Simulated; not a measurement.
# Bi4O4Rb4, r2SCAN: a self-consistent calculation at fixed positions

Program: an electronic-structure code (development build), plane waves with its own PAW datasets. The cell is a known structure type with other elements put in, at an estimated volume. It was generated, and needn't be a real material.

## Input

Lengths are in Å, energies in eV and positions fractional. Keys for the starting density, mixing and convergence are left out.

```yaml
crystal:
  lattice:
    - [0.0, 0.0, 5.933613]
    - [5.245544, -5.245544, 2.966807]
    - [5.245544, 5.245544, -2.966807]
  atoms:
    - { symbol: Bi, position: [0.1457, 0.0, 0.2914] }
    - { symbol: Bi, position: [0.1457, 0.7086, 0.0] }
    - { symbol: Bi, position: [0.8543, 0.0, 0.7086] }
    - { symbol: Bi, position: [0.8543, 0.2914, 0.0] }
    - { symbol: O, position: [0.0, 0.2893, 0.2893] }
    - { symbol: O, position: [0.2893, 0.7107, 0.2893] }
    - { symbol: O, position: [0.0, 0.7107, 0.7107] }
    - { symbol: O, position: [0.7107, 0.2893, 0.7107] }
    - { symbol: Rb, position: [0.1837, 0.3163, 0.6837] }
    - { symbol: Rb, position: [0.5, 0.3163, 0.3163] }
    - { symbol: Rb, position: [0.8163, 0.6837, 0.3163] }
    - { symbol: Rb, position: [0.5, 0.6837, 0.6837] }
kpoints:
  mp_grid: { grid: [4, 3, 3], shift: [0.0, 0.0, 0.0] }
magnetization:
  spin_polarized: false
scf:
  occupations: { method: fermi_dirac }
  lower_state_search: "off"
hamiltonian:
  pseudopotentials: { kind: paw }
  xc: r2scan
basis:
  ecutwfc: 500
```

## Result

- Free energy: -65027.5889 eV per cell, -5418.9657 eV per atom (its zero depends on the PAW datasets)
- Energy extrapolated to zero smearing: -65027.5013 eV per cell
- Valence electrons: 120
- k-points at the start of the run: 14
- Spin: not polarised

Electrons near each atom are the smooth valence density's integral over a sphere (radii in Å: Bi 1.40, O 0.95, Rb 1.40). The spheres may overlap, only waves up to 11 Å⁻¹ are summed, and the values aren't ionic charges.

| Atom | Electrons |
|---|---|
| Bi 1 | 12.91 |
| Bi 2 | 12.91 |
| Bi 3 | 12.91 |
| Bi 4 | 12.91 |
| O 5 | 5.71 |
| O 6 | 5.71 |
| O 7 | 5.71 |
| O 8 | 5.71 |
| Rb 9 | 7.49 |
| Rb 10 | 7.49 |
| Rb 11 | 7.49 |
| Rb 12 | 7.49 |

Long-wave Fourier components of the smooth valence density, as its integral over the cell times exp(-iG·r), in electrons:

| h k l | d, Å | Re | Im |
|---|---|---|---|
| 0 0 1 | 7.418 | 1.50 | 0.00 |
| 0 1 0 | 7.418 | 1.50 | 0.00 |
| 0 1 -1 | 5.245 | -6.45 | 0.00 |
| 0 1 1 | 5.245 | -6.45 | 0.00 |
| 1 0 0 | 5.165 | 29.1 | 0.00 |
| 1 0 -1 | 5.165 | 29.1 | 0.00 |
| 1 1 0 | 5.165 | 29.1 | 0.00 |
| 1 1 -1 | 5.165 | 29.1 | 0.00 |
| 0 0 2 | 3.709 | -29.3 | 0.00 |
| 0 2 0 | 3.709 | -29.3 | 0.00 |
| 1 0 1 | 3.680 | -6.13 | 0.00 |
| 1 1 -2 | 3.680 | -6.12 | 0.00 |
| 1 0 -2 | 3.680 | -6.12 | 0.00 |
| 1 1 1 | 3.680 | -6.13 | 0.00 |

This state isn't known to be the ground state.
